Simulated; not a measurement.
# Se2Na4, Hartree-Fock: a self-consistent calculation at fixed positions

Program: an electronic-structure code (development build), plane waves with its own PAW datasets. The cell is a crystal's, with a point defect. It was generated, and needn't be a real material.

## Input

Lengths are in Å, energies in eV and positions fractional. Keys for the starting density, mixing and convergence are left out.

```yaml
crystal:
  lattice:
    - [-3.40969, 6.805856, 3.403701]
    - [3.400257, -0.003197, 3.400662]
    - [3.402809, 3.402362, -0.005749]
  atoms:
    - { symbol: Se, position: [0.120778, 0.364656, 0.239882] }
    - { symbol: Na, position: [0.625538, 0.882431, 0.249156] }
    - { symbol: Na, position: [0.386267, 0.156515, 0.744403] }
    - { symbol: Na, position: [0.8739, 0.625633, 0.756817] }
    - { symbol: Se, position: [0.999949, 0.013735, 0.99695] }
    - { symbol: Na, position: [0.498764, 0.504598, 0.00824] }
kpoints:
  mp_grid: { grid: [1, 3, 3], shift: [0, 0, 0] }
magnetization:
  spin_polarized: false
scf:
  occupations: { method: cold, width: 0.0853 }
hamiltonian:
  pseudopotentials: { kind: paw }
  xc: hf
basis:
  ecutwfc: 420
```

## Result

The hybrid ran on the mesh above. Its free energy and density were then corrected to a 3×5×5 mesh, by adding the change that a PBE run showed between the two meshes.

- Free energy: -16765.1863 eV per cell, -2794.1977 eV per atom (its zero depends on the PAW datasets)
- Valence electrons: 68
- k-points at the start of the run: 5
- Spin: not polarised

Electrons near each atom are the smooth valence density's integral over a sphere (radii in Å: Se 1.40, Na 1.40). The spheres may overlap, only waves up to 11 Å⁻¹ are summed, and the values aren't ionic charges.

| Atom | Electrons |
|---|---|
| Se 1 | 14.76 |
| Na 2 | 8.32 |
| Na 3 | 8.25 |
| Na 4 | 8.24 |
| Se 5 | 14.87 |
| Na 6 | 8.37 |

Long-wave Fourier components of the smooth valence density, as its integral over the cell times exp(-iG·r), in electrons:

| h k l | d, Å | Re | Im |
|---|---|---|---|
| 1 0 0 | 7.865 | 11.3 | -3.99 |
| 1 0 1 | 4.106 | 2.48 | -4.04 |
| 0 1 0 | 4.105 | 1.33 | -6.50 |
| 0 1 1 | 4.102 | 0.88 | 1.59 |
| 0 0 1 | 3.934 | 20.8 | -5.48 |
| 2 0 0 | 3.933 | 21.4 | -5.25 |
| 1 -1 0 | 3.930 | 21.0 | 6.72 |
| 1 1 1 | 3.925 | 16.1 | 3.95 |
| 1 1 0 | 3.404 | -13.6 | -0.01 |
| 1 -1 -1 | 3.404 | -13.8 | 1.61 |
| 2 0 1 | 3.403 | -13.7 | -0.34 |
| 1 0 -1 | 3.127 | 8.41 | 2.86 |
| 2 -1 0 | 3.124 | 7.32 | 3.14 |
| 2 1 1 | 3.120 | 7.44 | 5.46 |

This state isn't known to be the ground state.
